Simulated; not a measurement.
# F4Hf2, r2SCAN: a self-consistent calculation at fixed positions

Program: an electronic-structure code (development build), plane waves with its own PAW datasets. The cell is a known structure type with other elements put in, at an estimated volume. It was generated, and needn't be a real material.

## Input

Lengths are in Å, energies in eV and positions fractional. Keys for the starting density, mixing and convergence are left out.

```yaml
crystal:
  lattice:
    - [3.438621, 0.0, 0.0]
    - [1.719311, -6.821993, 0.0]
    - [0.0, 0.0, -3.409592]
  atoms:
    - { symbol: F, position: [0.441, 0.118, 0.75] }
    - { symbol: F, position: [0.559, 0.882, 0.25] }
    - { symbol: Hf, position: [0.106, 0.788, 0.75] }
    - { symbol: Hf, position: [0.894, 0.212, 0.25] }
    - { symbol: F, position: [0.75, 0.5, 0.75] }
    - { symbol: F, position: [0.25, 0.5, 0.25] }
kpoints:
  mp_grid: { grid: [5, 3, 5], shift: [0.5, 0.5, 0.5] }
magnetization:
  spin_polarized: false
scf:
  occupations: { method: methfessel_paxton, width: 0.1005 }
  lower_state_search: "off"
hamiltonian:
  pseudopotentials: { kind: paw }
  xc: r2scan
basis:
  ecutwfc: 500
```

## Result

- Free energy: -34705.7793 eV per cell, -5784.2965 eV per atom (its zero depends on the PAW datasets)
- Energy extrapolated to zero smearing: -34705.7793 eV per cell
- Valence electrons: 80
- k-points at the start of the run: 24
- Spin: not polarised

Electrons near each atom are the smooth valence density's integral over a sphere (radii in Å: F 0.96, Hf 1.40). The spheres may overlap, only waves up to 11 Å⁻¹ are summed, and the values aren't ionic charges.

| Atom | Electrons |
|---|---|
| F 1 | 6.72 |
| F 2 | 6.72 |
| Hf 3 | 23.59 |
| Hf 4 | 23.59 |
| F 5 | 6.70 |
| F 6 | 6.70 |

Long-wave Fourier components of the smooth valence density, as its integral over the cell times exp(-iG·r), in electrons:

| h k l | d, Å | Re | Im |
|---|---|---|---|
| 0 1 0 | 6.822 | 7.60 | 0.00 |
| 0 2 0 | 3.411 | -20.1 | 0.00 |
| 1 0 0 | 3.334 | 18.6 | 0.00 |
| 1 1 0 | 3.334 | 18.6 | 0.00 |
| 0 1 1 | 3.050 | -26.5 | 0.00 |
| 0 1 -1 | 3.050 | 26.5 | 0.00 |
| 1 -1 0 | 2.743 | -17.8 | 0.00 |
| 1 2 0 | 2.743 | -17.8 | 0.00 |
| 0 2 1 | 2.411 | -4.00 | 0.00 |
| 0 2 -1 | 2.411 | 4.00 | 0.00 |
| 1 0 1 | 2.384 | 11.9 | 0.00 |
| 1 0 -1 | 2.384 | -11.9 | 0.00 |
| 1 1 1 | 2.384 | -11.9 | 0.00 |
| 1 1 -1 | 2.384 | 11.9 | 0.00 |

This state isn't known to be the ground state.
